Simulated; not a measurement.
# SiC3B2OH10, r2SCAN: a self-consistent calculation at fixed positions

Program: an electronic-structure code (development build), plane waves with its own PAW datasets. The system is an isolated atom, molecule or cluster in a periodic box.

## Input

Lengths are in Å, energies in eV and positions fractional. Keys for the starting density, mixing and convergence are left out.

```yaml
crystal:
  lattice:
    - [14.531163, 0.0, 0.0]
    - [0.0, 14.793923, 0.0]
    - [0.0, 0.0, 15.010187]
  atoms:
    - { symbol: Si, position: [0.444640205, 0.518168526, 0.553068558] }
    - { symbol: C, position: [0.504662067, 0.599426931, 0.483716027] }
    - { symbol: C, position: [0.501558372, 0.452934202, 0.618037811] }
    - { symbol: B, position: [0.606924515, 0.60993937, 0.511875183] }
    - { symbol: O, position: [0.502454225, 0.56393546, 0.390551282] }
    - { symbol: B, position: [0.55238595, 0.478291805, 0.388457185] }
    - { symbol: C, position: [0.517951093, 0.382167912, 0.391116747] }
    - { symbol: H, position: [0.347511849, 0.510332343, 0.559106669] }
    - { symbol: H, position: [0.468402604, 0.658660444, 0.478949194] }
    - { symbol: H, position: [0.471926232, 0.407724553, 0.663578405] }
    - { symbol: H, position: [0.577994283, 0.446254655, 0.615360398] }
    - { symbol: H, position: [0.652488151, 0.638821451, 0.455884214] }
    - { symbol: H, position: [0.627024939, 0.5914317, 0.575130984] }
    - { symbol: H, position: [0.62789375, 0.493827579, 0.365948602] }
    - { symbol: H, position: [0.442489966, 0.390729071, 0.384752183] }
    - { symbol: H, position: [0.542638484, 0.341339556, 0.336421595] }
    - { symbol: H, position: [0.52509238, 0.359306262, 0.449787056] }
kpoints:
  mp_grid: { grid: [1, 1, 1], shift: [0.0, 0.0, 0.0] }
magnetization:
  spin_polarized: false
scf:
  occupations: { method: fermi_dirac }
  lower_state_search: "off"
hamiltonian:
  pseudopotentials: { kind: paw }
  xc: r2scan
basis:
  ecutwfc: 500
```

## Result

- Free energy: -2430.7511 eV per cell, -142.9854 eV per atom (its zero depends on the PAW datasets)
- Energy extrapolated to zero smearing: -2430.7511 eV per cell
- Valence electrons: 38
- k-points at the start of the run: 1
- Spin: not polarised

Electrons near each atom are the smooth valence density's integral over a sphere (radii in Å: Si 1.40, C 1.06, B 1.15, O 0.95, H 0.66). The spheres may overlap, only waves up to 11 Å⁻¹ are summed, and the values aren't ionic charges.

| Atom | Electrons |
|---|---|
| Si 1 | 4.66 |
| C 2 | 4.65 |
| C 3 | 4.43 |
| B 4 | 3.58 |
| O 5 | 5.88 |
| B 6 | 3.83 |
| C 7 | 4.83 |
| H 8 | 0.76 |
| H 9 | 0.95 |
| H 10 | 0.91 |
| H 11 | 0.83 |
| H 12 | 0.83 |
| H 13 | 0.95 |
| H 14 | 0.83 |
| H 15 | 0.85 |
| H 16 | 0.87 |
| H 17 | 1.06 |

Long-wave Fourier components of the smooth valence density, as its integral over the cell times exp(-iG·r), in electrons:

| h k l | d, Å | Re | Im |
|---|---|---|---|
| 0 0 1 | 15.010 | -30.8 | -5.07 |
| 0 1 0 | 14.794 | -31.8 | 1.80 |
| 1 0 0 | 14.531 | -34.3 | 3.73 |
| 0 1 1 | 10.537 | 25.4 | 0.68 |
| 0 1 -1 | 10.537 | 25.9 | -6.49 |
| 1 0 1 | 10.440 | 29.4 | 1.92 |
| 1 0 -1 | 10.440 | 25.9 | -7.96 |
| 1 1 0 | 10.367 | 27.4 | -3.68 |
| 1 -1 0 | 10.367 | 30.0 | -1.75 |
| 1 1 1 | 8.530 | -23.1 | 0.33 |
| 1 1 -1 | 8.530 | -20.3 | 8.03 |
| 1 -1 1 | 8.530 | -26.1 | -3.12 |
| 1 -1 -1 | 8.530 | -22.7 | 3.26 |
| 0 0 2 | 7.505 | 14.1 | 7.36 |

This state isn't known to be the ground state.
